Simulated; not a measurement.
# Ti2N2Br2, PBE: a self-consistent calculation at fixed positions

Program: an electronic-structure code (development build), plane waves with its own PAW datasets. The cell matches entry 1537489 of the Crystallography Open Database, at 1.026 times its volume per atom.

## Input

Lengths are in Å, energies in eV and positions fractional. Keys for the starting density, mixing and convergence are left out.

```yaml
crystal:
  lattice:
    - [3.960919, 0.0, 0.0]
    - [0.0, 3.377927, 0.0]
    - [0.0, 0.0, 8.403967]
  atoms:
    - { symbol: Ti, position: [0.0, 0.5, 0.08], spin: 1, spin_axis: [0.31316, -0.59722, 0.73841] }
    - { symbol: Ti, position: [0.5, 0.0, 0.92], spin: 1, spin_axis: [-0.75235, -0.65231, -0.09202] }
    - { symbol: "N", position: [0.0, 0.0, 0.95] }
    - { symbol: "N", position: [0.5, 0.5, 0.05] }
    - { symbol: Br, position: [0.0, 0.0, 0.33] }
    - { symbol: Br, position: [0.5, 0.5, 0.67] }
kpoints:
  mp_grid: { grid: [5, 5, 2], shift: [0.5, 0.5, 0.0] }
magnetization:
  noncollinear: true
  spin_orbit: false
scf:
  occupations: { method: methfessel_paxton, width: 0.0283 }
hamiltonian:
  pseudopotentials: { kind: paw }
  xc: pbe
basis:
  ecutwfc: 420
```

## Result

- Free energy: -11341.8725 eV per cell, -1890.3121 eV per atom (its zero depends on the PAW datasets)
- Energy extrapolated to zero smearing: -11341.8725 eV per cell
- Valence electrons: 48
- k-points at the start of the run: 18
- Spin: spinor wavefunctions, with every site's spin moment under 0.01 μB

Electrons near each atom are the smooth valence density's integral over a sphere (radii in Å: Ti 1.40, N 1.02, Br 1.40). The spheres may overlap, only waves up to 11 Å⁻¹ are summed, and the values aren't ionic charges.

| Atom | Electrons |
|---|---|
| Ti 1 | 11.54 |
| Ti 2 | 11.54 |
| N 3 | 5.00 |
| N 4 | 5.00 |
| Br 5 | 6.05 |
| Br 6 | 6.05 |

Long-wave Fourier components of the smooth valence density, as its integral over the cell times exp(-iG·r), in electrons:

| h k l | d, Å | Re | Im |
|---|---|---|---|
| 0 0 1 | 8.404 | 22.3 | 0.00 |
| 0 0 2 | 4.202 | 11.4 | 0.00 |
| 1 0 1 | 3.583 | 0.00 | -11.9 |
| 1 0 -1 | 3.583 | 0.00 | 11.9 |
| 0 1 1 | 3.134 | 0.00 | 3.88 |
| 0 1 -1 | 3.134 | 0.00 | -3.88 |
| 1 0 2 | 2.882 | 0.00 | -3.52 |
| 1 0 -2 | 2.882 | 0.00 | 3.52 |
| 0 0 3 | 2.801 | 9.85 | 0.00 |
| 0 1 2 | 2.633 | 0.00 | 18.1 |
| 0 1 -2 | 2.633 | 0.00 | -18.1 |
| 1 1 0 | 2.570 | -2.57 | 0.00 |
| 1 -1 0 | 2.570 | -2.57 | 0.00 |
| 1 1 1 | 2.458 | -6.84 | 0.00 |

This state isn't known to be the ground state.
